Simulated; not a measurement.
# Sr3OPb, BLYP: a self-consistent calculation at fixed positions

Program: an electronic-structure code (development build), plane waves with its own PAW datasets. The cell is a crystal's, with a point defect. It was generated, and needn't be a real material.

## Input

Lengths are in Å, energies in eV and positions fractional. Keys for the starting density, mixing and convergence are left out.

```yaml
crystal:
  lattice:
    - [5.259862, 0.135704, 0.039201]
    - [0.135704, 5.260172, 0.163272]
    - [0.039201, 0.163272, 4.904288]
  atoms:
    - { symbol: Sr, position: [0.988154, 0.988497, 0.998313] }
    - { symbol: O, position: [0.496595, 0.496219, 0.493961] }
    - { symbol: Sr, position: [0.009674, 0.491873, 0.495191] }
    - { symbol: Sr, position: [0.508146, 0.005754, 0.512287] }
    - { symbol: Pb, position: [0.502619, 0.496573, 0.008779] }
kpoints:
  mp_grid: { grid: [4, 4, 4], shift: [0.5, 0.0, 0.5] }
magnetization:
  spin_polarized: false
scf:
  occupations: { method: fermi_dirac }
  lower_state_search: "off"
hamiltonian:
  pseudopotentials: { kind: paw }
  xc: blyp
basis:
  ecutwfc: 420
```

## Result

- Free energy: -23175.4514 eV per cell, -4635.0903 eV per atom (its zero depends on the PAW datasets)
- Energy extrapolated to zero smearing: -23175.4285 eV per cell
- Valence electrons: 50
- k-points at the start of the run: 32
- Spin: not polarised

Electrons near each atom are the smooth valence density's integral over a sphere (radii in Å: Sr 1.40, O 0.95, Pb 1.40). The spheres may overlap, only waves up to 11 Å⁻¹ are summed, and the values aren't ionic charges.

| Atom | Electrons |
|---|---|
| Sr 1 | 8.12 |
| O 2 | 5.61 |
| Sr 3 | 8.11 |
| Sr 4 | 8.12 |
| Pb 5 | 12.13 |

Long-wave Fourier components of the smooth valence density, as the integral over the cell of the density times exp(-iG·r), in electrons:

| h k l | d, Å | Re | Im |
|---|---|---|---|
| 1 0 0 | 5.254 | -9.40 | 0.53 |
| 0 1 0 | 5.247 | -9.40 | -0.49 |
| 0 0 1 | 4.896 | -1.72 | -0.39 |
| 1 1 0 | 3.811 | 8.56 | 1.71 |
| 0 1 1 | 3.699 | 1.49 | 2.19 |
| 1 -1 0 | 3.622 | 8.40 | 0.37 |
| 1 0 1 | 3.606 | 1.49 | 0.86 |
| 1 0 -1 | 3.559 | 1.55 | 0.60 |
| 0 1 -1 | 3.471 | 1.56 | -0.49 |
| 1 1 1 | 3.092 | 17.2 | -0.70 |
| 1 -1 -1 | 2.962 | 16.3 | -0.10 |
| 1 1 -1 | 2.929 | 16.0 | 0.78 |
| 1 -1 1 | 2.864 | 15.5 | -1.50 |
| 2 0 0 | 2.627 | 22.2 | -0.32 |

This state isn't known to be the ground state.
